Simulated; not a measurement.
# I4N4Sb4, BLYP: a self-consistent calculation at fixed positions

Program: an electronic-structure code (development build), plane waves with its own PAW datasets. The cell is a known structure type with other elements put in, then strained and with its atoms displaced. It was generated, and needn't be a real material.

## Input

Lengths are in Å, energies in eV and positions fractional. Keys for the starting density, mixing and convergence are left out.

```yaml
crystal:
  lattice:
    - [10.829705, 0.013647, -0.001398]
    - [0.006305, 5.00461, 0.004874]
    - [-0.000864, 0.006519, 6.71069]
  atoms:
    - { symbol: I, position: [0.055191, 0.75592, 0.100133] }
    - { symbol: I, position: [0.43822, 0.21184, 0.593156] }
    - { symbol: I, position: [0.547074, 0.729338, 0.415223] }
    - { symbol: I, position: [0.955798, 0.277485, 0.90448] }
    - { symbol: "N", position: [0.262284, 0.254496, 0.052345] }
    - { symbol: "N", position: [0.24451, 0.765214, 0.531328] }
    - { symbol: "N", position: [0.772401, 0.210121, 0.421664] }
    - { symbol: "N", position: [0.725027, 0.752379, 0.982928] }
    - { symbol: Sb, position: [0.080112, 0.237213, 0.235622] }
    - { symbol: Sb, position: [0.437545, 0.738321, 0.715706] }
    - { symbol: Sb, position: [0.582735, 0.273903, 0.303327] }
    - { symbol: Sb, position: [0.928562, 0.758352, 0.807446] }
kpoints:
  mp_grid: { grid: [2, 4, 3], shift: [0.0, 0.5, 0.0] }
magnetization:
  spin_polarized: false
scf:
  occupations: { method: cold, width: 0.0196 }
  lower_state_search: "off"
hamiltonian:
  pseudopotentials: { kind: paw }
  xc: blyp
basis:
  ecutwfc: 420
```

## Result

- Free energy: -57635.9734 eV per cell, -4802.9978 eV per atom (its zero depends on the PAW datasets)
- Energy extrapolated to zero smearing: -57635.9727 eV per cell
- Valence electrons: 148
- k-points at the start of the run: 12
- Spin: not polarised

Electrons near each atom are the smooth valence density's integral over a sphere (radii in Å: I 1.40, N 1.02, Sb 1.40). The spheres may overlap, only waves up to 11 Å⁻¹ are summed, and the values aren't ionic charges.

| Atom | Electrons |
|---|---|
| I 1 | 15.50 |
| I 2 | 15.47 |
| I 3 | 15.61 |
| I 4 | 15.46 |
| N 5 | 4.32 |
| N 6 | 4.30 |
| N 7 | 4.35 |
| N 8 | 4.26 |
| Sb 9 | 13.17 |
| Sb 10 | 13.41 |
| Sb 11 | 13.38 |
| Sb 12 | 13.37 |

Long-wave Fourier components of the smooth valence density, as its integral over the cell times exp(-iG·r), in electrons:

| h k l | d, Å | Re | Im |
|---|---|---|---|
| 1 0 0 | 10.830 | -0.18 | -1.61 |
| 0 0 1 | 6.711 | -1.81 | -2.40 |
| 1 0 -1 | 5.705 | 53.6 | 3.36 |
| 1 0 1 | 5.704 | 54.8 | -0.87 |
| 2 0 0 | 5.415 | 55.6 | -1.94 |
| 0 1 0 | 5.005 | 0.04 | 0.63 |
| 1 1 0 | 4.547 | -0.39 | -4.22 |
| 1 -1 0 | 4.539 | 1.97 | -0.38 |
| 2 0 -1 | 4.215 | 49.0 | -5.07 |
| 2 0 1 | 4.213 | -50.2 | 4.81 |
| 0 1 1 | 4.016 | -21.5 | 4.09 |
| 0 1 -1 | 4.008 | 15.9 | 2.04 |
| 1 1 1 | 3.767 | -6.93 | -3.27 |
| 1 -1 -1 | 3.763 | 7.62 | 1.30 |

This state isn't known to be the ground state.
